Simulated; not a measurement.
# Bi2Br2F2Al4Sb4, r2SCAN: a self-consistent calculation at fixed positions

Program: an electronic-structure code (development build), plane waves with its own PAW datasets. The cell is a stack of two films. It was generated, and needn't be a real material.

## Input

Lengths are in Å, energies in eV and positions fractional. Keys for the starting density, mixing and convergence are left out.

```yaml
crystal:
  lattice:
    - [4.229855, 0.044053, -0.035123]
    - [-0.044053, -4.215855, -0.015003]
    - [-0.168564, 0.072004, 20.278498]
  atoms:
    - { symbol: Bi, position: [0.728598, 0.601512, 0.251824] }
    - { symbol: Bi, position: [0.225363, 0.102901, 0.110274] }
    - { symbol: Br, position: [0.702554, 0.567646, 0.054626] }
    - { symbol: Br, position: [0.214126, 0.093053, 0.305642] }
    - { symbol: F, position: [0.725995, 0.090164, 0.181764] }
    - { symbol: F, position: [0.212966, 0.58962, 0.179028] }
    - { symbol: Al, position: [0.376428, 0.569181, 0.485714] }
    - { symbol: Al, position: [0.826718, 0.062642, 0.641229] }
    - { symbol: Al, position: [0.348839, 0.541342, 0.792155] }
    - { symbol: Al, position: [0.838609, 0.079507, 0.946771] }
    - { symbol: Sb, position: [0.863365, 0.556219, 0.412874] }
    - { symbol: Sb, position: [0.333236, 0.042471, 0.559527] }
    - { symbol: Sb, position: [0.820269, 0.564125, 0.715426] }
    - { symbol: Sb, position: [0.35583, 0.07385, 0.869094] }
kpoints:
  mp_grid: { grid: [4, 4, 1], shift: [0.5, 0.5, 0.0] }
magnetization:
  spin_polarized: false
scf:
  occupations: { method: gaussian, width: 0.0431 }
  lower_state_search: "off"
hamiltonian:
  pseudopotentials: { kind: paw }
  xc: r2scan
basis:
  ecutwfc: 500
```

## Result

- Free energy: -60185.7424 eV per cell, -4298.9816 eV per atom (its zero depends on the PAW datasets)
- Energy extrapolated to zero smearing: -60185.7383 eV per cell
- Valence electrons: 130
- k-points at the start of the run: 8
- Spin: not polarised

Electrons near each atom are the smooth valence density's integral over a sphere (radii in Å: Bi 1.40, Br 1.40, F 0.96, Al 1.40, Sb 1.40). The spheres may overlap, only waves up to 11 Å⁻¹ are summed, and the values aren't ionic charges.

| Atom | Electrons |
|---|---|
| Bi 1 | 12.47 |
| Bi 2 | 12.52 |
| Br 3 | 6.05 |
| Br 4 | 6.06 |
| F 5 | 6.70 |
| F 6 | 6.70 |
| Al 7 | 2.22 |
| Al 8 | 2.11 |
| Al 9 | 2.14 |
| Al 10 | 1.83 |
| Sb 11 | 13.15 |
| Sb 12 | 13.33 |
| Sb 13 | 13.37 |
| Sb 14 | 13.34 |

Long-wave Fourier components of the smooth valence density, as its integral over the cell times exp(-iG·r), in electrons:

| h k l | d, Å | Re | Im |
|---|---|---|---|
| 0 0 1 | 20.276 | 0.41 | -16.8 |
| 0 0 2 | 10.138 | -15.3 | -11.9 |
| 0 0 3 | 6.759 | -18.2 | 0.00 |
| 0 0 4 | 5.069 | -8.74 | 4.49 |
| 1 0 0 | 4.229 | -0.42 | 0.23 |
| 0 1 0 | 4.215 | -0.32 | -0.70 |
| 1 0 -1 | 4.154 | -11.2 | -1.38 |
| 0 1 -1 | 4.133 | 7.10 | -15.4 |
| 1 0 1 | 4.126 | -0.49 | -14.8 |
| 0 1 1 | 4.121 | 13.4 | -0.15 |
| 0 0 5 | 4.055 | -7.21 | -1.30 |
| 1 0 -2 | 3.926 | 0.14 | -16.6 |
| 0 1 -2 | 3.902 | 17.7 | -1.22 |
| 0 1 2 | 3.882 | 13.1 | -14.2 |

This state isn't known to be the ground state.
